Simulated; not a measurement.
# Cr2Se2, PBE: a self-consistent calculation at fixed positions

Program: an electronic-structure code (development build), plane waves with its own PAW datasets. The cell is a known structure type with other elements put in, at an estimated volume. It was generated, and needn't be a real material.

## Input

Lengths are in Å, energies in eV and positions fractional. Keys for the starting density, mixing and convergence are left out.

```yaml
crystal:
  lattice:
    - [5.52597352, 2.76298676, 2.76298676]
    - [2.76298676, 5.52597352, 2.76298676]
    - [2.76298676, 2.76298676, 5.52597352]
  atoms:
    - { symbol: Cr, position: [0.0, 0.0, 0.0], spin: 4.0 }
    - { symbol: Cr, position: [0.5, 0.5, 0.5], spin: 4.0 }
    - { symbol: Se, position: [0.25, 0.25, 0.25] }
    - { symbol: Se, position: [0.75, 0.75, 0.75] }
kpoints:
  mp_grid: { grid: [5, 5, 5], shift: [0.0, 0.0, 0.0] }
magnetization:
  spin_polarized: true
scf:
  occupations: { method: fermi_dirac }
hamiltonian:
  pseudopotentials: { kind: paw }
  xc: pbe
basis:
  ecutwfc: 420
```

## Result

- Free energy: -17694.5526 eV per cell, -4423.6381 eV per atom (its zero depends on the PAW datasets)
- Energy extrapolated to zero smearing: -17694.5180 eV per cell
- Valence electrons: 60
- k-points at the start of the run: 19
- Spin: collinear
- Total spin moment of the cell: about 8.0 μB

Electrons near each atom are the smooth valence density's integral over a sphere (radii in Å: Cr 1.40, Se 1.40). The spheres may overlap, only waves up to 11 Å⁻¹ are summed, and the values aren't ionic charges. The spin moments are the program's own, from other spheres that don't overlap.

| Atom | Electrons | Spin moment, μB |
|---|---|---|
| Cr 1 | 12.84 | 3.71 |
| Cr 2 | 12.84 | 3.71 |
| Se 3 | 15.04 | -0.11 |
| Se 4 | 15.04 | -0.11 |

Long-wave Fourier components of the smooth valence density, as the integral over the cell of the density times exp(-iG·r), in electrons:

| h k l | d, Å | Re | Im |
|---|---|---|---|
| 2 2 2 | 3.190 | -3.19 | 0.00 |
| 0 1 1 | 3.190 | -3.19 | 0.00 |
| 1 0 1 | 3.190 | -3.19 | 0.00 |
| 1 1 0 | 3.190 | -3.19 | 0.00 |
| 1 2 1 | 2.763 | 38.3 | 0.00 |
| 2 1 1 | 2.763 | 38.3 | 0.00 |
| 1 1 2 | 2.763 | 38.3 | 0.00 |
| 2 3 3 | 1.954 | 28.3 | 0.00 |
| 3 3 2 | 1.954 | 28.3 | 0.00 |
| 0 1 -1 | 1.954 | 28.3 | 0.00 |
| 1 0 -1 | 1.954 | 28.3 | 0.00 |
| 1 -1 0 | 1.954 | 28.3 | 0.00 |
| 3 2 3 | 1.954 | 28.3 | 0.00 |
| 1 3 2 | 1.666 | -1.94 | 0.00 |

This state isn't known to be the ground state.
